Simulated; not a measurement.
# Eu3KMn, a composed functional: a self-consistent calculation at fixed positions

Program: an electronic-structure code (development build), plane waves with its own PAW datasets. The cell is a known structure type with other elements put in, at an estimated volume. It was generated, and needn't be a real material.

## Input

Lengths are in Å, energies in eV and positions fractional. Keys for the starting density, mixing and convergence are left out.

```yaml
crystal:
  lattice:
    - [5.15041318, 0.0, 0.0]
    - [0.0, 5.15041318, 0.0]
    - [0.0, 0.0, 5.15041318]
  atoms:
    - { symbol: Eu, position: [0.5, 0.0, 0.0] }
    - { symbol: Eu, position: [0.0, 0.5, 0.0] }
    - { symbol: Eu, position: [0.0, 0.0, 0.5] }
    - { symbol: K, position: [0.5, 0.5, 0.5] }
    - { symbol: Mn, position: [0.0, 0.0, 0.0] }
kpoints:
  mp_grid: { grid: [4, 4, 4], shift: [0.0, 0.0, 0.0] }
magnetization:
  spin_polarized: false
scf:
  occupations: { method: fermi_dirac }
  lower_state_search: "off"
hamiltonian:
  pseudopotentials: { kind: paw }
  xc: { exchange: rpw86, correlation: lyp }
basis:
  ecutwfc: 420
```

## Result

- Free energy: -31923.4926 eV per cell, -6384.6985 eV per atom (its zero depends on the PAW datasets)
- Energy extrapolated to zero smearing: -31922.5693 eV per cell
- Valence electrons: 75
- k-points at the start of the run: 10
- Spin: not polarised

Electrons near each atom are the smooth valence density's integral over a sphere (radii in Å: Eu 1.40, K 1.40, Mn 1.40). The spheres may overlap, only waves up to 11 Å⁻¹ are summed, and the values aren't ionic charges.

| Atom | Electrons |
|---|---|
| Eu 1 | 15.01 |
| Eu 2 | 15.01 |
| Eu 3 | 15.01 |
| K 4 | 7.96 |
| Mn 5 | 15.09 |

Long-wave Fourier components of the smooth valence density, as its integral over the cell times exp(-iG·r), in electrons:

| h k l | d, Å | Re | Im |
|---|---|---|---|
| 0 0 1 | 5.150 | 19.8 | 0.00 |
| 0 1 0 | 5.150 | 19.8 | 0.00 |
| 1 0 0 | 5.150 | 19.8 | 0.00 |
| 0 1 1 | 3.642 | 6.37 | 0.00 |
| 0 1 -1 | 3.642 | 6.37 | 0.00 |
| 1 0 1 | 3.642 | 6.37 | 0.00 |
| 1 0 -1 | 3.642 | 6.37 | 0.00 |
| 1 1 0 | 3.642 | 6.37 | 0.00 |
| 1 -1 0 | 3.642 | 6.37 | 0.00 |
| 1 1 1 | 2.974 | -23.1 | 0.00 |
| 1 1 -1 | 2.974 | -23.1 | 0.00 |
| 1 -1 1 | 2.974 | -23.1 | 0.00 |
| 1 -1 -1 | 2.974 | -23.1 | 0.00 |
| 0 0 2 | 2.575 | 38.6 | 0.00 |

A later search on this cell and these settings reached a state 125 meV per atom lower, so the state above isn't the ground state.
